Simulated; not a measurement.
# PtF6Zn, a composed functional: a self-consistent calculation at fixed positions

Program: an electronic-structure code (development build), plane waves with its own PAW datasets. The cell is disordered. It was generated, and needn't be a real material.

## Input

Lengths are in Å, energies in eV and positions fractional. Keys for the starting density, mixing and convergence are left out.

```yaml
crystal:
  lattice:
    - [5.811277, -0.549742, 0.260988]
    - [-0.238982, 3.771547, 0.164373]
    - [-0.879354, 0.314664, 4.941151]
  atoms:
    - { symbol: Pt, position: [0.733074, 0.29787, 0.577467] }
    - { symbol: F, position: [0.715268, 0.086384, 0.084186] }
    - { symbol: F, position: [0.059196, 0.881641, 0.748699] }
    - { symbol: F, position: [0.86618, 0.602742, 0.030687] }
    - { symbol: F, position: [0.956024, 0.894495, 0.348248] }
    - { symbol: F, position: [0.396138, 0.036414, 0.185165] }
    - { symbol: F, position: [0.498404, 0.728805, 0.826819] }
    - { symbol: Zn, position: [0.235559, 0.45892, 0.434923] }
kpoints:
  mp_grid: { grid: [3, 5, 4], shift: [0.0, 0.0, 0.5] }
magnetization:
  spin_polarized: false
scf:
  occupations: { method: cold, width: 0.2103 }
  lower_state_search: "off"
hamiltonian:
  pseudopotentials: { kind: paw }
  xc: { exchange: r2scan, correlation: pbe }
basis:
  ecutwfc: 500
```

## Result

- Free energy: -20699.8847 eV per cell, -2587.4856 eV per atom (its zero depends on the PAW datasets)
- Energy extrapolated to zero smearing: -20699.8809 eV per cell
- Valence electrons: 72
- k-points at the start of the run: 30
- Spin: not polarised

Electrons near each atom are the smooth valence density's integral over a sphere (radii in Å: Pt 1.40, F 0.96, Zn 1.40). The spheres may overlap, only waves up to 11 Å⁻¹ are summed, and the values aren't ionic charges.

| Atom | Electrons |
|---|---|
| Pt 1 | 16.20 |
| F 2 | 6.48 |
| F 3 | 6.54 |
| F 4 | 6.48 |
| F 5 | 6.55 |
| F 6 | 6.56 |
| F 7 | 6.54 |
| Zn 8 | 10.39 |

Long-wave Fourier components of the smooth valence density, as the integral over the cell of the density times exp(-iG·r), in electrons:

| h k l | d, Å | Re | Im |
|---|---|---|---|
| 1 0 0 | 5.731 | 2.80 | 11.4 |
| 0 0 1 | 4.958 | -8.39 | -0.56 |
| 1 0 -1 | 3.995 | 0.88 | 5.13 |
| 0 1 0 | 3.720 | 1.89 | -1.61 |
| 1 0 1 | 3.545 | -10.0 | 3.10 |
| 1 -1 0 | 3.343 | -8.84 | -3.71 |
| 0 1 1 | 3.125 | 5.66 | 7.32 |
| 1 -1 -1 | 2.999 | -0.80 | -2.44 |
| 1 1 0 | 2.936 | 8.12 | 8.26 |
| 2 0 0 | 2.865 | -8.22 | 3.81 |
| 0 1 -1 | 2.846 | 12.6 | 16.0 |
| 2 0 -1 | 2.621 | 0.86 | 1.98 |
| 1 -1 1 | 2.589 | 0.04 | -4.36 |
| 1 1 1 | 2.543 | -2.37 | 4.98 |

This state isn't known to be the ground state.
